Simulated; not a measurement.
# Hf2Na6, PBE: a self-consistent calculation at fixed positions

Program: an electronic-structure code (development build), plane waves with its own PAW datasets. The cell is a known structure type with other elements put in, at an estimated volume. It was generated, and needn't be a real material.

## Input

Lengths are in Å, energies in eV and positions fractional. Keys for the starting density, mixing and convergence are left out.

```yaml
crystal:
  lattice:
    - [5.027255, 0.0, 0.0]
    - [-2.513627, 4.353733, 0.0]
    - [0.0, 0.0, 8.874764]
  atoms:
    - { symbol: Hf, position: [0.3333, 0.6667, 0.25] }
    - { symbol: Hf, position: [0.6666, 0.3333, 0.75] }
    - { symbol: Na, position: [0.0, 0.0, 0.25] }
    - { symbol: Na, position: [0.0, 0.0, 0.75] }
    - { symbol: Na, position: [0.3333, 0.6667, 0.583] }
    - { symbol: Na, position: [0.6666, 0.3333, 0.083] }
    - { symbol: Na, position: [0.3333, 0.6667, 0.917] }
    - { symbol: Na, position: [0.6667, 0.3334, 0.417] }
kpoints:
  mp_grid: { grid: [4, 4, 2], shift: [0.0, 0.0, 0.5] }
magnetization:
  spin_polarized: false
scf:
  occupations: { method: fermi_dirac, width: 0.1264 }
  lower_state_search: "off"
hamiltonian:
  pseudopotentials: { kind: paw }
  xc: pbe
basis:
  ecutwfc: 420
```

## Result

- Free energy: -40351.2262 eV per cell, -5043.9033 eV per atom (its zero depends on the PAW datasets)
- Energy extrapolated to zero smearing: -40350.9571 eV per cell
- Valence electrons: 106
- k-points at the start of the run: 16
- Spin: not polarised

Electrons near each atom are the smooth valence density's integral over a sphere (radii in Å: Hf 1.40, Na 1.40). The spheres may overlap, only waves up to 11 Å⁻¹ are summed, and the values aren't ionic charges.

| Atom | Electrons |
|---|---|
| Hf 1 | 23.84 |
| Hf 2 | 23.84 |
| Na 3 | 8.50 |
| Na 4 | 8.50 |
| Na 5 | 8.47 |
| Na 6 | 8.47 |
| Na 7 | 8.47 |
| Na 8 | 8.47 |

Long-wave Fourier components of the smooth valence density, as its integral over the cell times exp(-iG·r), in electrons:

| h k l | d, Å | Re | Im |
|---|---|---|---|
| 0 0 2 | 4.437 | -42.0 | 0.00 |
| 0 1 0 | 4.354 | -20.9 | 0.00 |
| 1 0 0 | 4.354 | -20.9 | -0.01 |
| 1 -1 0 | 4.354 | -20.9 | -0.01 |
| 0 1 1 | 3.909 | 21.9 | 0.00 |
| 0 1 -1 | 3.909 | -21.9 | 0.00 |
| 1 0 1 | 3.909 | -21.9 | -0.01 |
| 1 0 -1 | 3.909 | 21.9 | 0.01 |
| 1 -1 1 | 3.909 | 21.9 | 0.01 |
| 1 -1 -1 | 3.909 | -21.9 | -0.01 |
| 0 1 2 | 3.108 | -2.47 | 0.00 |
| 0 1 -2 | 3.108 | -2.47 | 0.00 |
| 1 0 2 | 3.108 | -2.46 | 0.01 |
| 1 0 -2 | 3.108 | -2.46 | 0.00 |

This state isn't known to be the ground state.
